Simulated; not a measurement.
# YbMn2Sb2, r2SCAN: a self-consistent calculation at fixed positions

Program: an electronic-structure code (development build), plane waves with its own PAW datasets. The cell is a slab in vacuum. It was generated, and needn't be a real material.

## Input

Lengths are in Å, energies in eV and positions fractional. Keys for the starting density, mixing and convergence are left out.

```yaml
crystal:
  lattice:
    - [4.436469, 0.0, 0.0]
    - [2.376669, 3.83187, 0.0]
    - [0.0, 0.0, 17.296651]
  atoms:
    - { symbol: Yb, position: [0.006658, 0.991249, 0.064136] }
    - { symbol: Mn, position: [0.655587, 0.628884, 0.313715] }
    - { symbol: Mn, position: [0.353949, 0.311145, 0.213502] }
    - { symbol: Sb, position: [0.651359, 0.639526, 0.165029] }
    - { symbol: Sb, position: [0.388005, 0.340491, 0.367633] }
kpoints:
  mp_grid: { grid: [5, 5, 1], shift: [0.5, 0.5, 0.0] }
magnetization:
  spin_polarized: false
scf:
  occupations: { method: fermi_dirac, width: 0.0131 }
  lower_state_search: standard
hamiltonian:
  pseudopotentials: { kind: paw }
  xc: r2scan
basis:
  ecutwfc: 500
```

## Result

- Free energy: -34607.1823 eV per cell, -6921.4365 eV per atom (its zero depends on the PAW datasets)
- Energy extrapolated to zero smearing: -34607.1794 eV per cell
- Valence electrons: 84
- k-points at the start of the run: 13
- Spin: not polarised

Electrons near each atom are the smooth valence density's integral over a sphere (radii in Å: Yb 1.40, Mn 1.40, Sb 1.40). The spheres may overlap, only waves up to 11 Å⁻¹ are summed, and the values aren't ionic charges.

| Atom | Electrons |
|---|---|
| Yb 1 | 21.98 |
| Mn 2 | 14.32 |
| Mn 3 | 14.26 |
| Sb 4 | 13.35 |
| Sb 5 | 13.16 |

Long-wave Fourier components of the smooth valence density, as the integral over the cell of the density times exp(-iG·r), in electrons:

| h k l | d, Å | Re | Im |
|---|---|---|---|
| 0 0 1 | 17.297 | 16.8 | -60.9 |
| 0 0 2 | 8.648 | -15.1 | -10.8 |
| 0 0 3 | 5.766 | 8.66 | -12.7 |
| 0 0 4 | 4.324 | -11.0 | -14.6 |
| 1 1 0 | 3.908 | 5.93 | -0.94 |
| 0 1 0 | 3.832 | -6.59 | -2.18 |
| 1 1 1 | 3.812 | 14.4 | -1.04 |
| 1 1 -1 | 3.812 | 17.8 | -9.37 |
| 1 0 0 | 3.770 | -9.42 | 1.38 |
| 0 1 1 | 3.741 | 17.3 | 19.5 |
| 0 1 -1 | 3.741 | 21.3 | -9.21 |
| 1 0 1 | 3.684 | 21.7 | 18.9 |
| 1 0 -1 | 3.684 | 18.0 | -14.4 |
| 1 1 2 | 3.561 | 14.6 | -8.37 |

This state isn't known to be the ground state. Spin polarisation was switched off, and a magnetic state may lie much lower.
